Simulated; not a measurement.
# CsNbO3, HSE06: a self-consistent calculation at fixed positions

Program: an electronic-structure code (development build), plane waves with its own PAW datasets. The cell is a crystal's, with a point defect. It was generated, and needn't be a real material.

## Input

Lengths are in Å, energies in eV and positions fractional. Keys for the starting density, mixing and convergence are left out.

```yaml
crystal:
  lattice:
    - [-4.007905, -0.019635, 0.00516]
    - [-0.018111, -2.941861, 2.986759]
    - [0.01053, 2.96155, 3.006309]
  atoms:
    - { symbol: Cs, position: [0.985104, 0.996734, 0.039995] }
    - { symbol: Nb, position: [0.539178, 0.501938, 0.513398] }
    - { symbol: O, position: [0.012475, 0.47719, 0.435415] }
    - { symbol: O, position: [0.499105, 0.962156, 0.482597] }
    - { symbol: O, position: [0.513629, 0.455577, 0.95001] }
kpoints:
  mp_grid: { grid: [2, 2, 2], shift: [0, 0, 0] }
magnetization:
  spin_polarized: true
scf:
  occupations: { method: fermi_dirac }
hamiltonian:
  pseudopotentials: { kind: paw }
  xc: hse06
basis:
  ecutwfc: 420
```

## Result

The hybrid ran on the mesh above. Its free energy and density were then corrected to a 5×4×4 mesh, by adding the change that a PBE run showed between the two meshes.

- Free energy: -11935.1735 eV per cell, -2387.0347 eV per atom (its zero depends on the PAW datasets)
- Valence electrons: 40
- k-points at the start of the run: 8
- Spin: collinear, with every site's spin moment under 0.01 μB

Electrons near each atom are the smooth valence density's integral over a sphere (radii in Å: Cs 1.40, Nb 1.40, O 0.95). The spheres may overlap, only waves up to 11 Å⁻¹ are summed, and the values aren't ionic charges.

| Atom | Electrons |
|---|---|
| Cs 1 | 6.86 |
| Nb 2 | 11.78 |
| O 3 | 5.78 |
| O 4 | 5.74 |
| O 5 | 5.76 |

Long-wave Fourier components of the smooth valence density, as its integral over the cell times exp(-iG·r), in electrons:

| h k l | d, Å | Re | Im |
|---|---|---|---|
| 0 0 1 | 4.220 | -8.86 | -1.47 |
| 0 1 0 | 4.192 | -8.77 | -0.69 |
| 1 0 0 | 4.008 | -8.55 | 2.52 |
| 0 1 1 | 2.997 | 5.33 | -3.11 |
| 0 1 -1 | 2.952 | 4.62 | -0.33 |
| 1 0 -1 | 2.913 | 5.31 | 3.30 |
| 1 1 0 | 2.909 | 4.52 | -1.88 |
| 1 0 1 | 2.898 | 4.64 | -4.49 |
| 1 -1 0 | 2.884 | 4.36 | -0.82 |
| 1 1 1 | 2.403 | 7.11 | 6.44 |
| 1 -1 -1 | 2.397 | 6.13 | -4.66 |
| 1 1 -1 | 2.388 | 7.60 | 0.22 |
| 1 -1 1 | 2.366 | 7.93 | 1.34 |
| 0 0 2 | 2.110 | 12.9 | 3.98 |

This state isn't known to be the ground state.
